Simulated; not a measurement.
# Ge6P4, PBE: a self-consistent calculation at fixed positions

Program: an electronic-structure code (development build), plane waves with its own PAW datasets. The cell is a known structure type with other elements put in, at an estimated volume. It was generated, and needn't be a real material.

## Input

Lengths are in Å, energies in eV and positions fractional. Keys for the starting density, mixing and convergence are left out.

```yaml
crystal:
  lattice:
    - [6.035214, 0.0, 0.0]
    - [0.0, 6.035214, 0.0]
    - [0.0, 0.0, 6.035214]
  atoms:
    - { symbol: Ge, position: [0.0, 0.5, 0.5], spin: 0.1 }
    - { symbol: Ge, position: [0.0, 0.5, 0.0], spin: 0.1 }
    - { symbol: Ge, position: [0.5, 0.0, 0.5], spin: 0.1 }
    - { symbol: Ge, position: [0.0, 0.0, 0.5], spin: 0.1 }
    - { symbol: Ge, position: [0.5, 0.0, 0.0], spin: 0.1 }
    - { symbol: Ge, position: [0.5, 0.5, 0.0], spin: 0.1 }
    - { symbol: P, position: [0.25, 0.25, 0.25], spin: 0.1 }
    - { symbol: P, position: [0.25, 0.75, 0.75], spin: 0.1 }
    - { symbol: P, position: [0.75, 0.75, 0.25], spin: 0.1 }
    - { symbol: P, position: [0.75, 0.25, 0.75], spin: 0.1 }
kpoints:
  mp_grid: { grid: [3, 3, 3], shift: [0.0, 0.0, 0.0] }
magnetization:
  spin_polarized: true
scf:
  occupations: { method: fermi_dirac, width: 0.0413 }
hamiltonian:
  pseudopotentials: { kind: paw }
  xc: pbe
basis:
  ecutwfc: 420
total_charge: 1.0
```

## Result

- Free energy: -28796.2624 eV per cell, -2879.6262 eV per atom (its zero depends on the PAW datasets)
- Energy extrapolated to zero smearing: -28796.2363 eV per cell
- Valence electrons: 103
- k-points at the start of the run: 4
- Spin: collinear, with every site's spin moment under 0.01 μB

Electrons near each atom are the smooth valence density's integral over a sphere (radii in Å: Ge 1.40, P 1.39). The spheres may overlap, only waves up to 11 Å⁻¹ are summed, and the values aren't ionic charges.

| Atom | Electrons |
|---|---|
| Ge 1 | 12.71 |
| Ge 2 | 12.71 |
| Ge 3 | 12.71 |
| Ge 4 | 12.71 |
| Ge 5 | 12.71 |
| Ge 6 | 12.71 |
| P 7 | 4.45 |
| P 8 | 4.45 |
| P 9 | 4.45 |
| P 10 | 4.45 |

Long-wave Fourier components of the smooth valence density, as its integral over the cell times exp(-iG·r), in electrons:

| h k l | d, Å | Re | Im |
|---|---|---|---|
| 0 1 1 | 4.268 | -22.4 | 0.00 |
| 0 1 -1 | 4.268 | -22.4 | 0.00 |
| 1 0 1 | 4.268 | -22.4 | 0.00 |
| 1 0 -1 | 4.268 | -22.4 | 0.00 |
| 1 1 0 | 4.268 | -22.4 | 0.00 |
| 1 -1 0 | 4.268 | -22.4 | 0.00 |
| 1 1 1 | 3.484 | 0.00 | 9.31 |
| 1 1 -1 | 3.484 | 0.00 | -9.31 |
| 1 -1 1 | 3.484 | 0.00 | -9.31 |
| 1 -1 -1 | 3.484 | 0.00 | 9.31 |
| 0 0 2 | 3.018 | 50.8 | 0.00 |
| 0 2 0 | 3.018 | 50.8 | 0.00 |
| 2 0 0 | 3.018 | 50.8 | 0.00 |
| 1 1 2 | 2.464 | -17.0 | 0.00 |

This state isn't known to be the ground state.
